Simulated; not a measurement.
# BaMn2O3, LDA +U: a self-consistent calculation at fixed positions

Program: an electronic-structure code (development build), plane waves with its own PAW datasets. The cell is strained, with displaced atoms. It was generated, and needn't be a real material.

## Input

Lengths are in Å, energies in eV and positions fractional. Keys for the starting density, mixing and convergence are left out.

```yaml
crystal:
  lattice:
    - [-0.039562, -0.015475, 3.581577]
    - [0.004922, -4.423116, 0.019104]
    - [5.537307, 2.21314, -1.861415]
  atoms:
    - { symbol: Ba, position: [0.484895, 0.00148, 0.998611] }
    - { symbol: Mn, position: [0.183912, 0.698263, 0.390072], spin: 4.5 }
    - { symbol: Mn, position: [0.826309, 0.320699, 0.620445], spin: -4.5 }
    - { symbol: O, position: [0.183853, 0.217359, 0.41486] }
    - { symbol: O, position: [0.808521, 0.803912, 0.605919] }
    - { symbol: O, position: [0.018361, 0.495377, 0.993796] }
kpoints:
  mp_grid: { grid: [5, 5, 3], shift: [0.0, 0.0, 0.0] }
magnetization:
  spin_polarized: true
scf:
  occupations: { method: cold, width: 0.0406 }
hamiltonian:
  pseudopotentials: { kind: paw }
  xc: lda
  hubbard:
    projectors: all-electron-ortho-atomic
    sites: [{ species: Mn, l: d, u_eff: 6.98 }]
    double_counting: amf
basis:
  ecutwfc: 420
```

## Result

- Free energy: -15138.0080 eV per cell, -2523.0013 eV per atom (its zero depends on the PAW datasets)
- Energy extrapolated to zero smearing: -15138.0080 eV per cell
- Valence electrons: 58
- k-points at the start of the run: 38
- Spin: collinear
- Total spin moment of the cell: about 0.0 μB

Electrons near each atom are the smooth valence density's integral over a sphere (radii in Å: Ba 1.40, Mn 1.40, O 0.95). The spheres may overlap, only waves up to 11 Å⁻¹ are summed, and the values aren't ionic charges. The spin moments are the program's own, from other spheres that don't overlap.

| Atom | Electrons | Spin moment, μB |
|---|---|---|
| Ba 1 | 7.39 | 0.00 |
| Mn 2 | 14.17 | 0.78 |
| Mn 3 | 14.35 | -0.75 |
| O 4 | 5.64 | -0.03 |
| O 5 | 5.63 | 0.03 |
| O 6 | 5.59 | 0.00 |

Long-wave Fourier components of the smooth valence density, as its integral over the cell times exp(-iG·r), in electrons:

| h k l | d, Å | Re | Im |
|---|---|---|---|
| 0 0 1 | 5.519 | -16.2 | 1.55 |
| 0 1 0 | 4.109 | -6.02 | 0.12 |
| 0 1 -1 | 4.102 | -4.44 | 0.18 |
| 1 0 -1 | 3.428 | 8.68 | -0.95 |
| 1 0 0 | 3.384 | 13.9 | -1.18 |
| 0 1 1 | 2.832 | 9.85 | -1.07 |
| 0 1 -2 | 2.825 | 9.12 | -0.20 |
| 1 1 -1 | 2.795 | -18.3 | 1.66 |
| 1 -1 0 | 2.771 | -18.3 | 0.56 |
| 0 0 2 | 2.760 | 12.7 | -0.19 |
| 1 0 -2 | 2.595 | -20.2 | -2.40 |
| 1 0 1 | 2.538 | -22.0 | 0.83 |
| 1 1 -2 | 2.509 | 2.14 | -0.49 |
| 1 -1 -1 | 2.495 | 1.50 | 0.30 |

This state isn't known to be the ground state.
